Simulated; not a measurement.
# YGe2Rh2, PBE: a self-consistent calculation at fixed positions

Program: an electronic-structure code (development build), plane waves with its own PAW datasets. The cell is strained, with displaced atoms. It was generated, and needn't be a real material.

## Input

Lengths are in Å, energies in eV and positions fractional. Keys for the starting density, mixing and convergence are left out.

```yaml
crystal:
  lattice:
    - [-0.0649, 3.977518, 0.038483]
    - [3.968199, -0.0649, 0.147085]
    - [1.768698, 1.908441, -4.874714]
  atoms:
    - { symbol: "Y", position: [0.010908, 0.012902, 0.01862] }
    - { symbol: Ge, position: [0.402937, 0.357605, 0.266992] }
    - { symbol: Ge, position: [0.603448, 0.637056, 0.743881] }
    - { symbol: Rh, position: [0.801873, 0.251142, 0.469814] }
    - { symbol: Rh, position: [0.24903, 0.716785, 0.510599] }
kpoints:
  mp_grid: { grid: [5, 5, 4], shift: [0.5, 0.0, 0.5] }
magnetization:
  spin_polarized: false
scf:
  occupations: { method: cold, width: 0.1745 }
  lower_state_search: "off"
hamiltonian:
  pseudopotentials: { kind: paw }
  xc: pbe
basis:
  ecutwfc: 420
```

## Result

- Free energy: -25246.8073 eV per cell, -5049.3615 eV per atom (its zero depends on the PAW datasets)
- Energy extrapolated to zero smearing: -25246.8075 eV per cell
- Valence electrons: 73
- k-points at the start of the run: 50
- Spin: not polarised

Electrons near each atom are the smooth valence density's integral over a sphere (radii in Å: Y 1.40, Ge 1.40, Rh 1.40). The spheres may overlap, only waves up to 11 Å⁻¹ are summed, and the values aren't ionic charges.

| Atom | Electrons |
|---|---|
| Y 1 | 8.97 |
| Ge 2 | 14.07 |
| Ge 3 | 13.74 |
| Rh 4 | 16.90 |
| Rh 5 | 16.92 |

Long-wave Fourier components of the smooth valence density, as its integral over the cell times exp(-iG·r), in electrons:

| h k l | d, Å | Re | Im |
|---|---|---|---|
| 0 0 1 | 4.957 | -21.9 | -2.63 |
| 0 1 0 | 3.774 | -10.0 | -1.07 |
| 1 0 0 | 3.717 | -6.83 | -0.76 |
| 1 0 1 | 3.663 | -5.90 | -0.49 |
| 0 1 1 | 3.586 | -9.62 | -1.09 |
| 1 -1 0 | 2.853 | 3.26 | 4.74 |
| 1 1 1 | 2.759 | 3.02 | -1.98 |
| 0 1 -1 | 2.635 | 23.5 | 1.07 |
| 1 0 -1 | 2.568 | 10.4 | 1.56 |
| 1 0 2 | 2.515 | 17.6 | -2.54 |
| 1 -1 1 | 2.515 | 16.4 | -3.65 |
| 1 1 0 | 2.482 | 22.2 | -1.61 |
| 0 0 2 | 2.478 | 3.89 | 2.35 |
| 0 1 2 | 2.449 | 19.0 | -1.31 |

This state isn't known to be the ground state.
